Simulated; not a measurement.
# Bi3Na, PBE: a self-consistent calculation at fixed positions

Program: an electronic-structure code (development build), plane waves with its own PAW datasets. The cell is disordered. It was generated, and needn't be a real material.

## Input

Lengths are in Å, energies in eV and positions fractional. Keys for the starting density, mixing and convergence are left out.

```yaml
crystal:
  lattice:
    - [4.503184, 0.373721, -0.998142]
    - [-0.011111, 5.236101, 0.971481]
    - [-0.301419, 0.348515, 4.819753]
  atoms:
    - { symbol: Bi, position: [0.972129, 0.688374, 0.671275] }
    - { symbol: Bi, position: [0.522923, 0.235354, 0.681045] }
    - { symbol: Bi, position: [0.894398, 0.336826, 0.248692] }
    - { symbol: Na, position: [0.334965, 0.892423, 0.216711] }
kpoints:
  mp_grid: { grid: [4, 4, 4], shift: [0.5, 0.0, 0.5] }
magnetization:
  spin_polarized: false
scf:
  occupations: { method: fermi_dirac }
  lower_state_search: "off"
hamiltonian:
  pseudopotentials: { kind: paw }
  xc: pbe
basis:
  ecutwfc: 420
```

## Result

- Free energy: -38675.3684 eV per cell, -9668.8421 eV per atom (its zero depends on the PAW datasets)
- Energy extrapolated to zero smearing: -38675.3416 eV per cell
- Valence electrons: 54
- k-points at the start of the run: 32
- Spin: not polarised

Electrons near each atom are the smooth valence density's integral over a sphere (radii in Å: Bi 1.40, Na 1.40). The spheres may overlap, only waves up to 11 Å⁻¹ are summed, and the values aren't ionic charges.

| Atom | Electrons |
|---|---|
| Bi 1 | 12.89 |
| Bi 2 | 12.91 |
| Bi 3 | 12.93 |
| Na 4 | 8.36 |

Long-wave Fourier components of the smooth valence density, as its integral over the cell times exp(-iG·r), in electrons:

| h k l | d, Å | Re | Im |
|---|---|---|---|
| 0 1 0 | 5.119 | -3.29 | -5.88 |
| 0 0 1 | 4.485 | -8.14 | 1.24 |
| 1 0 0 | 4.427 | 4.64 | 3.62 |
| 0 1 1 | 3.950 | -0.72 | -2.22 |
| 1 0 -1 | 3.736 | 1.64 | 1.73 |
| 1 1 0 | 3.555 | -2.39 | 0.94 |
| 1 -1 -1 | 3.226 | -15.2 | -3.83 |
| 1 -1 0 | 3.175 | -17.8 | -15.7 |
| 0 1 -1 | 2.993 | 4.14 | 3.57 |
| 1 1 -1 | 2.845 | 27.8 | -2.57 |
| 1 0 1 | 2.776 | -3.96 | -4.93 |
| 1 1 1 | 2.731 | -23.0 | -11.8 |
| 0 2 0 | 2.560 | -12.7 | 6.06 |
| 0 2 1 | 2.542 | 21.7 | -4.20 |

This state isn't known to be the ground state.
